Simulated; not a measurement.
# Ca2Mo2O8, PBEsol with spin-orbit coupling: a self-consistent calculation at fixed positions

Program: an electronic-structure code (development build), plane waves with its own PAW datasets. The cell is a known structure type with other elements put in, at an estimated volume. It was generated, and needn't be a real material.

## Input

Lengths are in Å, energies in eV and positions fractional. Keys for the starting density, mixing and convergence are left out.

```yaml
crystal:
  lattice:
    - [0.0, 5.192897, 0.0]
    - [5.192897, 0.0, 0.0]
    - [2.596449, 2.596449, -5.634335]
  atoms:
    - { symbol: Ca, position: [0.875, 0.625, 0.75] }
    - { symbol: Ca, position: [0.125, 0.375, 0.25] }
    - { symbol: Mo, position: [0.375, 0.125, 0.75] }
    - { symbol: Mo, position: [0.625, 0.875, 0.25] }
    - { symbol: O, position: [0.21999, 0.36066, 0.58272] }
    - { symbol: O, position: [0.86066, 0.19729, 0.08272] }
    - { symbol: O, position: [0.69729, 0.05662, 0.58272] }
    - { symbol: O, position: [0.55662, 0.71999, 0.08272] }
    - { symbol: O, position: [0.78001, 0.63934, 0.41728] }
    - { symbol: O, position: [0.13934, 0.80271, 0.91728] }
    - { symbol: O, position: [0.30271, 0.94338, 0.41728] }
    - { symbol: O, position: [0.44338, 0.28001, 0.91728] }
kpoints:
  mp_grid: { grid: [4, 4, 3], shift: [0.0, 0.0, 0.0] }
magnetization:
  noncollinear: true
  spin_orbit: true
scf:
  occupations: { method: gaussian, width: 0.0458 }
hamiltonian:
  pseudopotentials: { kind: paw_fr }
  xc: pbesol
basis:
  ecutwfc: 420
```

## Result

- Free energy: -17881.9385 eV per cell, -1490.1615 eV per atom (its zero depends on the PAW datasets)
- Energy extrapolated to zero smearing: -17881.9385 eV per cell
- Valence electrons: 96
- k-points at the start of the run: 26
- Spin: spinor wavefunctions, with every site's spin moment under 0.01 μB

Electrons near each atom are the smooth valence density's integral over a sphere (radii in Å: Ca 1.40, Mo 1.40, O 0.95). The spheres may overlap, only waves up to 11 Å⁻¹ are summed, and the values aren't ionic charges.

| Atom | Electrons |
|---|---|
| Ca 1 | 8.50 |
| Ca 2 | 8.50 |
| Mo 3 | 14.73 |
| Mo 4 | 14.73 |
| O 5 | 5.78 |
| O 6 | 5.78 |
| O 7 | 5.78 |
| O 8 | 5.78 |
| O 9 | 5.78 |
| O 10 | 5.78 |
| O 11 | 5.78 |
| O 12 | 5.78 |

Long-wave Fourier components of the smooth valence density, as its integral over the cell times exp(-iG·r), in electrons:

| h k l | d, Å | Re | Im |
|---|---|---|---|
| 0 1 1 | 4.716 | 8.84 | 0.00 |
| 1 0 1 | 4.716 | 8.84 | 0.00 |
| 0 1 0 | 4.716 | 8.84 | 0.00 |
| 1 0 0 | 4.716 | -8.84 | 0.00 |
| 1 1 0 | 3.076 | -27.6 | 0.00 |
| 1 1 2 | 3.076 | 27.6 | 0.00 |
| 1 -1 1 | 3.076 | 27.6 | 0.00 |
| 1 -1 -1 | 3.076 | -27.6 | 0.00 |
| 0 1 2 | 3.043 | -9.18 | 0.00 |
| 1 0 2 | 3.043 | 9.18 | 0.00 |
| 0 1 -1 | 3.043 | -9.18 | 0.00 |
| 1 0 -1 | 3.043 | -9.18 | 0.00 |
| 0 0 2 | 2.817 | -7.42 | 0.00 |
| 0 2 1 | 2.596 | 1.45 | 0.00 |

This state isn't known to be the ground state.
